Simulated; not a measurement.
# Cd2S2O6, r2SCAN: a self-consistent calculation at fixed positions

Program: an electronic-structure code (development build), plane waves with its own PAW datasets. The cell is a known structure type with other elements put in, at an estimated volume. It was generated, and needn't be a real material.

## Input

Lengths are in Å, energies in eV and positions fractional. Keys for the starting density, mixing and convergence are left out.

```yaml
crystal:
  lattice:
    - [5.610676, 0.0, 0.0]
    - [-2.805338, 4.858988, 0.0]
    - [-2.805338, 1.619663, 6.132422]
  atoms:
    - { symbol: Cd, position: [0.0, 0.0, 0.0], spin: 0.1 }
    - { symbol: Cd, position: [0.5, 0.5, 0.5], spin: 0.1 }
    - { symbol: S, position: [0.25, 0.75, 0.75], spin: 0.1 }
    - { symbol: S, position: [0.75, 0.25, 0.25], spin: 0.1 }
    - { symbol: O, position: [0.5192, 0.75, 0.75], spin: 0.1 }
    - { symbol: O, position: [0.25, 0.0192, 0.75], spin: 0.1 }
    - { symbol: O, position: [0.9808, 0.4808, 0.75], spin: 0.1 }
    - { symbol: O, position: [0.4808, 0.25, 0.25], spin: 0.1 }
    - { symbol: O, position: [0.75, 0.9808, 0.25], spin: 0.1 }
    - { symbol: O, position: [0.0192, 0.5192, 0.25], spin: 0.1 }
kpoints:
  mp_grid: { grid: [4, 4, 3], shift: [0.5, 0.5, 0.0] }
magnetization:
  spin_polarized: true
scf:
  occupations: { method: fermi_dirac, width: 0.025 }
hamiltonian:
  pseudopotentials: { kind: paw }
  xc: r2scan
basis:
  ecutwfc: 500
total_charge: -1.0
```

## Result

- Free energy: -21742.8177 eV per cell, -2174.2818 eV per atom (its zero depends on the PAW datasets)
- Energy extrapolated to zero smearing: -21742.8145 eV per cell
- Valence electrons: 89
- k-points at the start of the run: 16
- Spin: collinear
- Total spin moment of the cell: about 2.7 μB

Electrons near each atom are the smooth valence density's integral over a sphere (radii in Å: Cd 1.40, S 1.32, O 0.95). The spheres may overlap, only waves up to 11 Å⁻¹ are summed, and the values aren't ionic charges. The spin moments are the program's own, from other spheres that don't overlap.

| Atom | Electrons | Spin moment, μB |
|---|---|---|
| Cd 1 | 18.49 | -0.01 |
| Cd 2 | 18.49 | -0.01 |
| S 3 | 8.47 | 0.19 |
| S 4 | 8.47 | 0.19 |
| O 5 | 5.86 | 0.17 |
| O 6 | 5.86 | 0.17 |
| O 7 | 5.87 | 0.17 |
| O 8 | 5.86 | 0.17 |
| O 9 | 5.86 | 0.17 |
| O 10 | 5.87 | 0.17 |

Long-wave Fourier components of the smooth valence density, as its integral over the cell times exp(-iG·r), in electrons:

| h k l | d, Å | Re | Im |
|---|---|---|---|
| 0 1 1 | 4.296 | 16.8 | 0.00 |
| 1 0 -1 | 4.296 | 16.8 | 0.00 |
| 1 -1 0 | 4.296 | 16.8 | 0.00 |
| 1 0 1 | 3.340 | 41.3 | 0.00 |
| 1 -1 -2 | 3.340 | 41.3 | 0.00 |
| 0 1 -1 | 3.340 | 41.3 | 0.00 |
| 0 0 2 | 3.066 | -4.33 | 0.00 |
| 1 1 0 | 2.805 | 19.7 | 0.00 |
| 1 -2 -1 | 2.805 | 19.7 | 0.00 |
| 2 -1 -1 | 2.805 | 19.7 | 0.00 |
| 1 1 1 | 2.551 | 17.7 | 0.00 |
| 1 1 -1 | 2.551 | -17.7 | 0.00 |
| 1 -2 0 | 2.551 | 17.7 | 0.00 |
| 1 -2 -2 | 2.551 | -17.7 | 0.00 |

This state isn't known to be the ground state.
